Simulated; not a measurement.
# ScLi2Se6, a composed functional: a self-consistent calculation at fixed positions

Program: an electronic-structure code (development build), plane waves with its own PAW datasets. The cell is a known structure type with other elements put in, at an estimated volume. It was generated, and needn't be a real material.

## Input

Lengths are in Å, energies in eV and positions fractional. Keys for the starting density, mixing and convergence are left out.

```yaml
crystal:
  lattice:
    - [3.044655, 5.273494, 0.0]
    - [-3.044655, 5.273494, 0.0]
    - [0.0, 0.0, 5.685503]
  atoms:
    - { symbol: Sc, position: [0.0, 0.0, 0.0] }
    - { symbol: Li, position: [0.3333, 0.3334, 0.5] }
    - { symbol: Li, position: [0.6667, 0.6666, 0.5] }
    - { symbol: Se, position: [0.0, 0.3278, 0.2554] }
    - { symbol: Se, position: [0.6722, 0.0, 0.2554] }
    - { symbol: Se, position: [0.3278, 0.6722, 0.2554] }
    - { symbol: Se, position: [0.6722, 0.3278, 0.7446] }
    - { symbol: Se, position: [0.3278, 0.0, 0.7446] }
    - { symbol: Se, position: [0.0, 0.6722, 0.7446] }
kpoints:
  mp_grid: { grid: [4, 4, 3], shift: [0.0, 0.0, 0.0] }
magnetization:
  spin_polarized: false
scf:
  occupations: { method: gaussian, width: 0.0121 }
  lower_state_search: "off"
hamiltonian:
  pseudopotentials: { kind: paw }
  xc:
    exchange: { pbe: { weight: 1.0, kappa: 1.178, mu: 0.1963 } }
    correlation: { pbe: { weight: 1.0, beta: 0.083 } }
basis:
  ecutwfc: 420
```

## Result

- Free energy: -35277.7250 eV per cell, -3919.7472 eV per atom (its zero depends on the PAW datasets)
- Energy extrapolated to zero smearing: -35277.7241 eV per cell
- Valence electrons: 113
- k-points at the start of the run: 17
- Spin: not polarised

Electrons near each atom are the smooth valence density's integral over a sphere (radii in Å: Sc 1.40, Li 1.40, Se 1.40). The spheres may overlap, only waves up to 11 Å⁻¹ are summed, and the values aren't ionic charges.

| Atom | Electrons |
|---|---|
| Sc 1 | 10.17 |
| Li 2 | 3.27 |
| Li 3 | 3.27 |
| Se 4 | 14.86 |
| Se 5 | 14.86 |
| Se 6 | 14.86 |
| Se 7 | 14.86 |
| Se 8 | 14.86 |
| Se 9 | 14.86 |

Long-wave Fourier components of the smooth valence density, as its integral over the cell times exp(-iG·r), in electrons:

| h k l | d, Å | Re | Im |
|---|---|---|---|
| 0 0 1 | 5.686 | 1.25 | 0.00 |
| 0 1 0 | 5.274 | 8.15 | 0.00 |
| 1 0 0 | 5.274 | 8.15 | 0.00 |
| 1 1 0 | 5.274 | 8.15 | 0.00 |
| 0 1 1 | 3.866 | 9.76 | 0.00 |
| 0 1 -1 | 3.866 | 9.76 | 0.00 |
| 1 0 1 | 3.866 | 9.76 | 0.00 |
| 1 0 -1 | 3.866 | 9.76 | 0.00 |
| 1 1 1 | 3.866 | 9.76 | 0.00 |
| 1 1 -1 | 3.866 | 9.76 | 0.00 |
| 1 2 0 | 3.045 | -22.5 | 0.00 |
| 1 -1 0 | 3.045 | -22.5 | 0.00 |
| 2 1 0 | 3.045 | -22.5 | 0.00 |
| 0 0 2 | 2.843 | -52.9 | 0.00 |

This state isn't known to be the ground state.
